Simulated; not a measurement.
# Ni2Na2F6, PBE +U: a self-consistent calculation at fixed positions

Program: an electronic-structure code (development build), plane waves with its own PAW datasets. The cell is strained, with displaced atoms. It was generated, and needn't be a real material.

## Input

Lengths are in Å, energies in eV and positions fractional. Keys for the starting density, mixing and convergence are left out.

```yaml
crystal:
  lattice:
    - [2.950183, -0.044356, -0.018471]
    - [1.548692, -4.870598, -0.051022]
    - [0.045082, -0.061464, -7.243981]
  atoms:
    - { symbol: Ni, position: [0.024743, 0.971186, 0.01963], spin: 2.0 }
    - { symbol: Ni, position: [0.020492, 0.001888, 0.513006], spin: -2.0 }
    - { symbol: Na, position: [0.293241, 0.491163, 0.733099], spin: 0.0 }
    - { symbol: Na, position: [0.718093, 0.493779, 0.257737], spin: 0.0 }
    - { symbol: F, position: [0.961461, 0.132928, 0.745159], spin: 0.0 }
    - { symbol: F, position: [0.157359, 0.838715, 0.22949], spin: 0.0 }
    - { symbol: F, position: [0.568829, 0.783639, 0.943657], spin: 0.0 }
    - { symbol: F, position: [0.341663, 0.26369, 0.467235], spin: 0.0 }
    - { symbol: F, position: [0.423692, 0.226485, 0.06062], spin: 0.0 }
    - { symbol: F, position: [0.635843, 0.753164, 0.565852], spin: 0.0 }
kpoints:
  mp_grid: { grid: [6, 4, 3], shift: [0.0, 0.0, 0.0] }
magnetization:
  spin_polarized: true
scf:
  occupations: { method: fermi_dirac }
hamiltonian:
  pseudopotentials: { kind: paw }
  xc: pbe
  hubbard:
    projectors: all-electron-ortho-atomic
    sites: [{ species: Ni, l: d, u_eff: 5.98 }]
basis:
  ecutwfc: 420
```

## Result

- Free energy: -19502.3115 eV per cell, -1950.2312 eV per atom (its zero depends on the PAW datasets)
- Energy extrapolated to zero smearing: -19502.3115 eV per cell
- Valence electrons: 96
- k-points at the start of the run: 38
- Spin: collinear
- Total spin moment of the cell: about 0.0 μB

Electrons near each atom are the smooth valence density's integral over a sphere (radii in Å: Ni 1.38, Na 1.40, F 0.96). The spheres may overlap, only waves up to 11 Å⁻¹ are summed, and the values aren't ionic charges. The spin moments are the program's own, from other spheres that don't overlap.

| Atom | Electrons | Spin moment, μB |
|---|---|---|
| Ni 1 | 19.45 | 1.57 |
| Ni 2 | 18.15 | -1.66 |
| Na 3 | 8.48 | 0.00 |
| Na 4 | 8.54 | 0.00 |
| F 5 | 6.80 | -0.03 |
| F 6 | 6.90 | 0.02 |
| F 7 | 6.89 | 0.07 |
| F 8 | 6.78 | -0.06 |
| F 9 | 6.79 | 0.06 |
| F 10 | 6.79 | -0.06 |

Long-wave Fourier components of the smooth valence density, as the integral over the cell of the density times exp(-iG·r), in electrons:

| h k l | d, Å | Re | Im |
|---|---|---|---|
| 0 0 1 | 7.243 | -0.82 | 0.51 |
| 0 1 0 | 4.846 | 25.4 | 2.51 |
| 0 1 1 | 4.059 | 5.81 | 4.72 |
| 0 1 -1 | 3.997 | 1.44 | 3.43 |
| 0 0 2 | 3.621 | 20.8 | -10.9 |
| 0 1 2 | 2.925 | 33.7 | -4.41 |
| 0 1 -2 | 2.878 | 32.7 | 6.78 |
| 1 1 0 | 2.845 | 24.1 | -4.41 |
| 1 0 0 | 2.798 | 14.8 | -7.40 |
| 1 1 1 | 2.663 | -1.85 | -0.45 |
| 1 1 -1 | 2.633 | 6.42 | 3.99 |
| 1 0 1 | 2.616 | 0.19 | 0.45 |
| 1 0 -1 | 2.604 | -4.98 | -0.58 |
| 0 2 0 | 2.423 | 14.1 | 6.24 |

This state isn't known to be the ground state.
